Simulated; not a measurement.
# Br4Bi2Ag2S2, PBE with spin-orbit coupling: a self-consistent calculation at fixed positions

Program: an electronic-structure code (development build), plane waves with its own PAW datasets. The cell is a known structure type with other elements put in, then strained and with its atoms displaced. It was generated, and needn't be a real material.

## Input

Lengths are in Å, energies in eV and positions fractional. Keys for the starting density, mixing and convergence are left out.

```yaml
crystal:
  lattice:
    - [3.948933, 0.109672, -0.07125]
    - [1.785117, -6.843824, -0.044276]
    - [0.158325, -0.011134, -9.206984]
  atoms:
    - { symbol: Br, position: [0.345275, 0.306928, 0.451831] }
    - { symbol: Br, position: [0.658264, 0.676132, 0.938839] }
    - { symbol: Br, position: [0.667722, 0.687722, 0.566891] }
    - { symbol: Br, position: [0.350452, 0.315085, 0.059007] }
    - { symbol: Bi, position: [0.294715, 0.403209, 0.744605] }
    - { symbol: Bi, position: [0.691647, 0.585161, 0.244425] }
    - { symbol: Ag, position: [0.007231, 0.997289, 0.505569] }
    - { symbol: Ag, position: [0.016809, 0.998276, 0.001443] }
    - { symbol: S, position: [0.915798, 0.149407, 0.752158] }
    - { symbol: S, position: [0.092919, 0.83699, 0.250551] }
kpoints:
  mp_grid: { grid: [5, 3, 2], shift: [0.5, 0.0, 0.0] }
magnetization:
  noncollinear: true
  spin_orbit: true
scf:
  occupations: { method: fermi_dirac }
hamiltonian:
  pseudopotentials: { kind: paw_fr }
  xc: pbe
basis:
  ecutwfc: 420
```

## Result

- Free energy: -53004.4551 eV per cell, -5300.4455 eV per atom (its zero depends on the PAW datasets)
- Energy extrapolated to zero smearing: -53004.4513 eV per cell
- Valence electrons: 108
- k-points at the start of the run: 16
- Spin: spinor wavefunctions, with every site's spin moment under 0.01 μB

Electrons near each atom are the smooth valence density's integral over a sphere (radii in Å: Br 1.40, Bi 1.40, Ag 1.40, S 1.32). The spheres may overlap, only waves up to 11 Å⁻¹ are summed, and the values aren't ionic charges.

| Atom | Electrons |
|---|---|
| Br 1 | 6.10 |
| Br 2 | 6.08 |
| Br 3 | 6.07 |
| Br 4 | 6.09 |
| Bi 5 | 12.70 |
| Bi 6 | 12.68 |
| Ag 7 | 17.97 |
| Ag 8 | 17.95 |
| S 9 | 5.35 |
| S 10 | 5.32 |

Long-wave Fourier components of the smooth valence density, as its integral over the cell times exp(-iG·r), in electrons:

| h k l | d, Å | Re | Im |
|---|---|---|---|
| 0 0 1 | 9.203 | 0.04 | 1.26 |
| 0 1 0 | 6.891 | 9.54 | -0.26 |
| 0 1 1 | 5.526 | 13.0 | 1.21 |
| 0 1 -1 | 5.505 | -14.0 | -0.44 |
| 0 0 2 | 4.601 | 15.5 | -3.52 |
| 1 0 0 | 3.847 | 20.2 | -2.34 |
| 0 1 2 | 3.834 | 36.6 | 0.14 |
| 0 1 -2 | 3.820 | 36.7 | 0.01 |
| 1 1 0 | 3.736 | 21.9 | -1.94 |
| 1 0 1 | 3.592 | 9.05 | 0.96 |
| 1 0 -1 | 3.508 | -9.56 | -1.26 |
| 1 1 1 | 3.504 | -9.74 | -3.02 |
| 0 2 0 | 3.445 | 22.7 | 0.66 |
| 1 1 -1 | 3.421 | 10.9 | -0.45 |

This state isn't known to be the ground state.
